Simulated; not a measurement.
# Ge8Se4, a composed functional: a self-consistent calculation at fixed positions

Program: an electronic-structure code (development build), plane waves with its own PAW datasets. The cell is a known structure type with other elements put in, at an estimated volume. It was generated, and needn't be a real material.

## Input

Lengths are in Å, energies in eV and positions fractional. Keys for the starting density, mixing and convergence are left out.

```yaml
crystal:
  lattice:
    - [6.833021, 0.0, 0.0]
    - [0.0, 3.717603, 0.0]
    - [0.0, 0.0, 9.244992]
  atoms:
    - { symbol: Ge, position: [0.865, 0.25, 0.0407] }
    - { symbol: Ge, position: [0.635, 0.75, 0.5407] }
    - { symbol: Ge, position: [0.365, 0.25, 0.4593] }
    - { symbol: Ge, position: [0.135, 0.75, 0.9593] }
    - { symbol: Se, position: [0.2498, 0.25, 0.1716] }
    - { symbol: Se, position: [0.2502, 0.75, 0.6716] }
    - { symbol: Se, position: [0.7498, 0.25, 0.3284] }
    - { symbol: Se, position: [0.7502, 0.75, 0.8284] }
    - { symbol: Ge, position: [0.9369, 0.25, 0.6319] }
    - { symbol: Ge, position: [0.5631, 0.75, 0.1319] }
    - { symbol: Ge, position: [0.4369, 0.25, 0.8681] }
    - { symbol: Ge, position: [0.0631, 0.75, 0.3681] }
kpoints:
  mp_grid: { grid: [3, 5, 2], shift: [0.5, 0.5, 0.0] }
magnetization:
  spin_polarized: false
scf:
  occupations: { method: fermi_dirac }
  lower_state_search: "off"
hamiltonian:
  pseudopotentials: { kind: paw }
  xc: { exchange: slater, correlation: pbe }
basis:
  ecutwfc: 420
```

## Result

- Free energy: -54820.4657 eV per cell, -4568.3721 eV per atom (its zero depends on the PAW datasets)
- Energy extrapolated to zero smearing: -54820.3593 eV per cell
- Valence electrons: 176
- k-points at the start of the run: 12
- Spin: not polarised

Electrons near each atom are the smooth valence density's integral over a sphere (radii in Å: Ge 1.40, Se 1.40). The spheres may overlap, only waves up to 11 Å⁻¹ are summed, and the values aren't ionic charges.

| Atom | Electrons |
|---|---|
| Ge 1 | 12.73 |
| Ge 2 | 12.73 |
| Ge 3 | 12.73 |
| Ge 4 | 12.73 |
| Se 5 | 14.88 |
| Se 6 | 14.88 |
| Se 7 | 14.88 |
| Se 8 | 14.88 |
| Ge 9 | 12.61 |
| Ge 10 | 12.61 |
| Ge 11 | 12.61 |
| Ge 12 | 12.61 |

Long-wave Fourier components of the smooth valence density, as its integral over the cell times exp(-iG·r), in electrons:

| h k l | d, Å | Re | Im |
|---|---|---|---|
| 1 0 1 | 5.495 | 0.88 | 0.00 |
| 1 0 -1 | 5.495 | 0.88 | 0.00 |
| 0 0 2 | 4.622 | 7.12 | 0.00 |
| 1 0 2 | 3.829 | -8.62 | 0.00 |
| 1 0 -2 | 3.829 | 8.62 | 0.00 |
| 0 1 1 | 3.449 | -21.5 | 0.00 |
| 0 1 -1 | 3.449 | 21.5 | 0.00 |
| 2 0 0 | 3.417 | -23.0 | 0.00 |
| 2 0 1 | 3.205 | -10.9 | 0.00 |
| 2 0 -1 | 3.205 | 10.9 | 0.00 |
| 1 1 1 | 3.079 | -2.72 | 0.00 |
| 1 1 -1 | 3.079 | -2.72 | 0.00 |
| 1 -1 1 | 3.079 | 2.72 | 0.00 |
| 1 -1 -1 | 3.079 | 2.72 | 0.00 |

This state isn't known to be the ground state.
